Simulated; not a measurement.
# Ru2Ge2Nd, a composed functional: a self-consistent calculation at fixed positions

Program: an electronic-structure code (development build), plane waves with its own PAW datasets. The cell is strained, with displaced atoms. It was generated, and needn't be a real material.

## Input

Lengths are in Å, energies in eV and positions fractional. Keys for the starting density, mixing and convergence are left out.

```yaml
crystal:
  lattice:
    - [0.022579, 4.347048, 0.031339]
    - [4.267325, 0.022579, 0.037701]
    - [2.101115, 2.148374, -5.013974]
  atoms:
    - { symbol: Ru, position: [0.758251, 0.242091, 0.514575] }
    - { symbol: Ru, position: [0.238521, 0.742088, 0.492141] }
    - { symbol: Ge, position: [0.403565, 0.38566, 0.23435] }
    - { symbol: Ge, position: [0.615646, 0.619974, 0.769134] }
    - { symbol: Nd, position: [0.010971, 0.000264, 0.009909] }
kpoints:
  mp_grid: { grid: [5, 5, 4], shift: [0.0, 0.5, 0.5] }
magnetization:
  spin_polarized: false
scf:
  occupations: { method: gaussian, width: 0.0123 }
  lower_state_search: standard
hamiltonian:
  pseudopotentials: { kind: paw }
  xc: { exchange: r2scan, correlation: pbesol }
basis:
  ecutwfc: 500
```

## Result

- Free energy: -27768.7476 eV per cell, -5553.7495 eV per atom (its zero depends on the PAW datasets)
- Energy extrapolated to zero smearing: -27768.7470 eV per cell
- Valence electrons: 74
- k-points at the start of the run: 50
- Spin: not polarised

Electrons near each atom are the smooth valence density's integral over a sphere (radii in Å: Ru 1.40, Ge 1.40, Nd 1.40). The spheres may overlap, only waves up to 11 Å⁻¹ are summed, and the values aren't ionic charges.

| Atom | Electrons |
|---|---|
| Ru 1 | 15.18 |
| Ru 2 | 15.20 |
| Ge 3 | 13.40 |
| Ge 4 | 13.40 |
| Nd 5 | 11.47 |

Long-wave Fourier components of the smooth valence density, as the integral over the cell of the density times exp(-iG·r), in electrons:

| h k l | d, Å | Re | Im |
|---|---|---|---|
| 0 0 1 | 5.048 | -13.7 | -0.11 |
| 1 0 0 | 4.013 | -7.28 | 0.46 |
| 1 0 1 | 3.972 | -10.1 | -0.01 |
| 0 1 0 | 3.955 | -7.74 | 0.27 |
| 0 1 1 | 3.906 | -6.25 | -0.04 |
| 1 1 1 | 3.061 | 6.57 | -3.42 |
| 1 -1 0 | 3.029 | 6.50 | -0.50 |
| 1 0 -1 | 2.679 | 15.3 | -0.50 |
| 0 1 -1 | 2.665 | 14.9 | 0.18 |
| 1 1 0 | 2.644 | 25.4 | 0.40 |
| 1 0 2 | 2.643 | 20.1 | -2.09 |
| 0 1 2 | 2.620 | 13.2 | -1.11 |
| 1 -1 1 | 2.600 | 22.5 | -1.72 |
| 1 -1 -1 | 2.595 | 25.1 | -0.44 |

This state isn't known to be the ground state. Spin polarisation was switched off, and a magnetic state may lie much lower.
